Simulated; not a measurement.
# B3NaBa4N6, a composed functional: a self-consistent calculation at fixed positions

Program: an electronic-structure code (development build), plane waves with its own PAW datasets. The cell is a slab in vacuum. It was generated, and needn't be a real material.

## Input

Lengths are in Å, energies in eV and positions fractional. Keys for the starting density, mixing and convergence are left out.

```yaml
crystal:
  lattice:
    - [6.935218, 0.0, 0.0]
    - [-2.294463, -6.52059, 0.0]
    - [0.0, 0.0, 21.87026104]
  atoms:
    - { symbol: B, position: [0.539562, 0.040421, 0.6060899] }
    - { symbol: B, position: [0.302232, 0.292602, 0.47961508] }
    - { symbol: B, position: [0.044813, 0.544685, 0.60572015] }
    - { symbol: Na, position: [0.787807, 0.789159, 0.47853053] }
    - { symbol: Ba, position: [0.029506, 0.028969, 0.61134437] }
    - { symbol: Ba, position: [0.28932, 0.789712, 0.48174713] }
    - { symbol: Ba, position: [0.78684, 0.286245, 0.47977873] }
    - { symbol: Ba, position: [0.549974, 0.545663, 0.61010004] }
    - { symbol: "N", position: [0.640857, 0.963223, 0.56593451] }
    - { symbol: "N", position: [0.120804, 0.122441, 0.47463001] }
    - { symbol: "N", position: [0.960218, 0.638117, 0.39433389] }
    - { symbol: "N", position: [0.455256, 0.454381, 0.47901761] }
    - { symbol: "N", position: [0.957268, 0.623145, 0.56625486] }
    - { symbol: "N", position: [0.636912, 0.963163, 0.38865563] }
kpoints:
  mp_grid: { grid: [3, 3, 1], shift: [0.5, 0.5, 0.0] }
magnetization:
  spin_polarized: false
scf:
  occupations: { method: fermi_dirac, width: 0.0186 }
  lower_state_search: "off"
hamiltonian:
  pseudopotentials: { kind: paw }
  xc: { exchange: r2scan, correlation: pbesol }
efield:
  axis: 3
  dipole_correction: true
basis:
  ecutwfc: 500
```

## Result

- Free energy: -28172.3182 eV per cell, -2012.3084 eV per atom (its zero depends on the PAW datasets)
- Energy extrapolated to zero smearing: -28172.2955 eV per cell
- Valence electrons: 88
- k-points at the start of the run: 5
- Spin: not polarised

Electrons near each atom are the smooth valence density's integral over a sphere (radii in Å: B 1.15, Na 1.40, Ba 1.40, N 1.02). The spheres may overlap, only waves up to 11 Å⁻¹ are summed, and the values aren't ionic charges.

| Atom | Electrons |
|---|---|
| B 1 | 3.33 |
| B 2 | 4.45 |
| B 3 | 3.59 |
| Na 4 | 8.28 |
| Ba 5 | 7.33 |
| Ba 6 | 7.35 |
| Ba 7 | 7.36 |
| Ba 8 | 7.32 |
| N 9 | 5.06 |
| N 10 | 4.91 |
| N 11 | 4.26 |
| N 12 | 5.14 |
| N 13 | 5.14 |
| N 14 | 4.23 |

Long-wave Fourier components of the smooth valence density, as its integral over the cell times exp(-iG·r), in electrons:

| h k l | d, Å | Re | Im |
|---|---|---|---|
| 0 0 1 | 21.870 | -77.4 | 8.18 |
| 0 0 2 | 10.935 | 51.2 | -10.6 |
| 0 0 3 | 7.290 | -22.3 | 5.53 |
| 1 0 0 | 6.542 | 3.25 | 11.5 |
| 0 1 0 | 6.521 | 3.32 | 10.7 |
| 1 0 1 | 6.268 | -1.95 | -9.92 |
| 1 0 -1 | 6.268 | -3.52 | -9.61 |
| 0 1 1 | 6.249 | -1.99 | -9.68 |
| 0 1 -1 | 6.249 | -3.35 | -8.57 |
| 1 -1 0 | 5.650 | 6.12 | -0.16 |
| 1 0 2 | 5.614 | 0.73 | 5.58 |
| 1 0 -2 | 5.614 | 2.08 | 5.07 |
| 0 1 2 | 5.601 | 0.49 | 5.72 |
| 0 1 -2 | 5.601 | 1.67 | 4.31 |

This state isn't known to be the ground state.
